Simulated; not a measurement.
# Mg4Br8, PBE: a self-consistent calculation at fixed positions

Program: an electronic-structure code (development build), plane waves with its own PAW datasets. The cell is disordered. It was generated, and needn't be a real material.

## Input

Lengths are in Å, energies in eV and positions fractional. Keys for the starting density, mixing and convergence are left out.

```yaml
crystal:
  lattice:
    - [7.26502, -0.88316, 1.280506]
    - [0.3456, 6.592681, 0.384626]
    - [-1.737041, -0.130461, 6.483577]
  atoms:
    - { symbol: Mg, position: [0.030744, 0.777443, 0.799175] }
    - { symbol: Mg, position: [0.691298, 0.50324, 0.511556] }
    - { symbol: Mg, position: [0.74132, 0.114659, 0.874407] }
    - { symbol: Mg, position: [0.941625, 0.82923, 0.27202] }
    - { symbol: Br, position: [0.000449, 0.205864, 0.540587] }
    - { symbol: Br, position: [0.392485, 0.31071, 0.212168] }
    - { symbol: Br, position: [0.671099, 0.60922, 0.96025] }
    - { symbol: Br, position: [0.32424, 0.13143, 0.812031] }
    - { symbol: Br, position: [0.325074, 0.745225, 0.153672] }
    - { symbol: Br, position: [0.282274, 0.540035, 0.554504] }
    - { symbol: Br, position: [0.006345, 0.395671, 0.138136] }
    - { symbol: Br, position: [0.519801, 0.979983, 0.482487] }
kpoints:
  mp_grid: { grid: [3, 3, 3], shift: [0.0, 0.0, 0.0] }
magnetization:
  spin_polarized: false
scf:
  occupations: { method: fermi_dirac }
  lower_state_search: "off"
hamiltonian:
  pseudopotentials: { kind: paw }
  xc: pbe
basis:
  ecutwfc: 420
```

## Result

- Free energy: -29962.6005 eV per cell, -2496.8834 eV per atom (its zero depends on the PAW datasets)
- Energy extrapolated to zero smearing: -29962.4400 eV per cell
- Valence electrons: 96
- k-points at the start of the run: 14
- Spin: not polarised

Electrons near each atom are the smooth valence density's integral over a sphere (radii in Å: Mg 1.40, Br 1.40). The spheres may overlap, only waves up to 11 Å⁻¹ are summed, and the values aren't ionic charges.

| Atom | Electrons |
|---|---|
| Mg 1 | 8.56 |
| Mg 2 | 8.55 |
| Mg 3 | 8.53 |
| Mg 4 | 8.58 |
| Br 5 | 6.01 |
| Br 6 | 5.95 |
| Br 7 | 6.00 |
| Br 8 | 5.98 |
| Br 9 | 5.99 |
| Br 10 | 6.01 |
| Br 11 | 6.03 |
| Br 12 | 5.96 |

Long-wave Fourier components of the smooth valence density, as its integral over the cell times exp(-iG·r), in electrons:

| h k l | d, Å | Re | Im |
|---|---|---|---|
| 1 0 0 | 7.392 | 5.37 | 4.22 |
| 0 0 1 | 6.689 | -1.75 | 1.34 |
| 0 1 0 | 6.601 | -2.25 | 3.80 |
| 1 0 -1 | 5.178 | 7.13 | 0.21 |
| 1 -1 0 | 5.066 | 2.20 | -7.62 |
| 1 1 0 | 4.793 | 3.66 | 7.77 |
| 1 0 1 | 4.766 | -0.94 | 0.38 |
| 0 1 1 | 4.742 | 9.14 | 8.20 |
| 0 1 -1 | 4.655 | 1.35 | -4.80 |
| 1 -1 -1 | 4.184 | -5.81 | 3.88 |
| 1 1 -1 | 3.973 | 0.78 | 3.47 |
| 1 -1 1 | 3.906 | -1.34 | -4.73 |
| 1 1 1 | 3.823 | -0.57 | 10.1 |
| 2 0 0 | 3.696 | 1.56 | 3.62 |

This state isn't known to be the ground state.
